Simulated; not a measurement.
# Au3SiNd, PBE with spin-orbit coupling: a self-consistent calculation at fixed positions

Program: an electronic-structure code (development build), plane waves with its own PAW datasets. The cell is a known structure type with other elements put in, then strained and with its atoms displaced. It was generated, and needn't be a real material.

## Input

Lengths are in Å, energies in eV and positions fractional. Keys for the starting density, mixing and convergence are left out.

```yaml
crystal:
  lattice:
    - [4.208029, 0.002057, -0.033508]
    - [0.002057, 4.240572, 0.019875]
    - [-0.0424, 0.025149, 5.34664]
  atoms:
    - { symbol: Au, position: [0.49103, 0.492859, 0.106015] }
    - { symbol: Si, position: [0.491082, 0.497047, 0.663707] }
    - { symbol: Au, position: [0.003584, 0.50345, 0.500071] }
    - { symbol: Au, position: [0.495186, 0.99527, 0.497156] }
    - { symbol: Nd, position: [0.002892, 0.005018, 0.000365], spin: 3, spin_axis: [-0.27979, -0.54852, -0.78794] }
kpoints:
  mp_grid: { grid: [4, 4, 4], shift: [0.0, 0.5, 0.0] }
magnetization:
  noncollinear: true
  spin_orbit: true
scf:
  occupations: { method: fermi_dirac }
hamiltonian:
  pseudopotentials: { kind: paw_fr }
  xc: pbe
basis:
  ecutwfc: 420
```

## Result

- Free energy: -47536.4066 eV per cell, -9507.2813 eV per atom (its zero depends on the PAW datasets)
- Energy extrapolated to zero smearing: -47536.3281 eV per cell
- Valence electrons: 75
- k-points at the start of the run: 64
- Spin: spinor wavefunctions
- Total spin moment of the cell: about (0.6, -1.3, -3.1) μB

Electrons near each atom are the smooth valence density's integral over a sphere (radii in Å: Au 1.40, Si 1.40, Nd 1.40). The spheres may overlap, only waves up to 11 Å⁻¹ are summed, and the values aren't ionic charges. The spin moments are the program's own, under a smooth weight round each atom that overlaps its neighbours', so an atom can show some of a neighbour's spin and they needn't add up to the total.

| Atom | Electrons | Spin moment (x, y, z), μB |
|---|---|---|
| Au 1 | 18.05 | 0.00, -0.01, -0.01 |
| Si 2 | 4.48 | 0.00, 0.00, 0.00 |
| Au 3 | 18.16 | 0.00, 0.00, 0.00 |
| Au 4 | 18.14 | 0.00, 0.00, 0.00 |
| Nd 5 | 11.53 | 0.56, -1.13, -2.71 |

Long-wave Fourier components of the smooth valence density, as its integral over the cell times exp(-iG·r), in electrons:

| h k l | d, Å | Re | Im |
|---|---|---|---|
| 0 0 1 | 5.346 | -10.3 | -7.93 |
| 0 1 0 | 4.240 | -7.61 | -0.24 |
| 1 0 0 | 4.208 | -7.61 | -1.90 |
| 0 1 1 | 3.337 | -2.24 | 5.03 |
| 1 0 -1 | 3.332 | -1.56 | -6.82 |
| 0 1 -1 | 3.307 | -1.61 | -7.66 |
| 1 0 1 | 3.281 | -2.35 | 6.80 |
| 1 1 0 | 2.988 | -4.13 | 0.76 |
| 1 -1 0 | 2.985 | -4.10 | 0.28 |
| 0 0 2 | 2.673 | 28.7 | -10.6 |
| 1 -1 -1 | 2.626 | 33.6 | 5.70 |
| 1 1 -1 | 2.614 | 32.8 | 6.19 |
| 1 1 1 | 2.603 | 33.8 | -4.83 |
| 1 -1 1 | 2.587 | 33.1 | -5.37 |

This state isn't known to be the ground state. An open f shell has many self-consistent states, and a run often ends in a higher one.
